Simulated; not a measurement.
# Sr2W2Ir8, r2SCAN: a self-consistent calculation at fixed positions

Program: an electronic-structure code (development build), plane waves with its own PAW datasets. The cell is disordered. It was generated, and needn't be a real material.

## Input

Lengths are in Å, energies in eV and positions fractional. Keys for the starting density, mixing and convergence are left out.

```yaml
crystal:
  lattice:
    - [6.19225, -0.344144, 0.129961]
    - [-0.708399, 5.610169, -1.240607]
    - [-0.047858, -0.37617, 6.83932]
  atoms:
    - { symbol: Sr, position: [0.158376, 0.571097, 0.110876] }
    - { symbol: Sr, position: [0.376964, 0.307588, 0.709101] }
    - { symbol: W, position: [0.550908, 0.427943, 0.274059] }
    - { symbol: W, position: [0.134148, 0.16763, 0.308948] }
    - { symbol: Ir, position: [0.822177, 0.491744, 0.619229] }
    - { symbol: Ir, position: [0.482716, 0.944622, 0.362572] }
    - { symbol: Ir, position: [0.774149, 0.240619, 0.878646] }
    - { symbol: Ir, position: [0.781889, 0.754706, 0.022211] }
    - { symbol: Ir, position: [0.031019, 0.931756, 0.77473] }
    - { symbol: Ir, position: [0.877756, 0.802136, 0.410164] }
    - { symbol: Ir, position: [0.377072, 0.993393, 0.994749] }
    - { symbol: Ir, position: [0.551192, 0.7874, 0.668031] }
kpoints:
  mp_grid: { grid: [3, 4, 3], shift: [0.5, 0.5, 0.0] }
magnetization:
  spin_polarized: false
scf:
  occupations: { method: fermi_dirac }
  lower_state_search: "off"
hamiltonian:
  pseudopotentials: { kind: paw }
  xc: r2scan
basis:
  ecutwfc: 500
```

## Result

- Free energy: -123485.6530 eV per cell, -10290.4711 eV per atom (its zero depends on the PAW datasets)
- Energy extrapolated to zero smearing: -123485.4319 eV per cell
- Valence electrons: 184
- k-points at the start of the run: 18
- Spin: not polarised

Electrons near each atom are the smooth valence density's integral over a sphere (radii in Å: Sr 1.40, W 1.40, Ir 1.40). The spheres may overlap, only waves up to 11 Å⁻¹ are summed, and the values aren't ionic charges.

| Atom | Electrons |
|---|---|
| Sr 1 | 8.37 |
| Sr 2 | 8.37 |
| W 3 | 12.20 |
| W 4 | 12.22 |
| Ir 5 | 16.05 |
| Ir 6 | 15.95 |
| Ir 7 | 15.96 |
| Ir 8 | 15.87 |
| Ir 9 | 16.09 |
| Ir 10 | 16.20 |
| Ir 11 | 16.10 |
| Ir 12 | 16.11 |

Long-wave Fourier components of the smooth valence density, as its integral over the cell times exp(-iG·r), in electrons:

| h k l | d, Å | Re | Im |
|---|---|---|---|
| 0 0 1 | 6.599 | 0.23 | 7.08 |
| 1 0 0 | 6.098 | -7.32 | 25.2 |
| 0 1 0 | 5.486 | 21.6 | 19.7 |
| 0 1 -1 | 4.915 | 7.91 | -7.62 |
| 1 0 -1 | 4.554 | 17.7 | -13.4 |
| 1 -1 0 | 4.508 | 12.2 | -21.9 |
| 1 0 1 | 4.407 | -13.1 | 1.97 |
| 1 -1 1 | 4.117 | -11.0 | -8.52 |
| 0 1 1 | 3.754 | 7.64 | -5.73 |
| 1 1 0 | 3.752 | -20.0 | -16.0 |
| 1 1 -1 | 3.591 | -0.53 | -8.41 |
| 1 -1 -1 | 3.423 | -11.1 | 4.68 |
| 0 0 2 | 3.299 | -7.58 | 12.4 |
| 0 1 -2 | 3.236 | -9.13 | -14.4 |

This state isn't known to be the ground state.
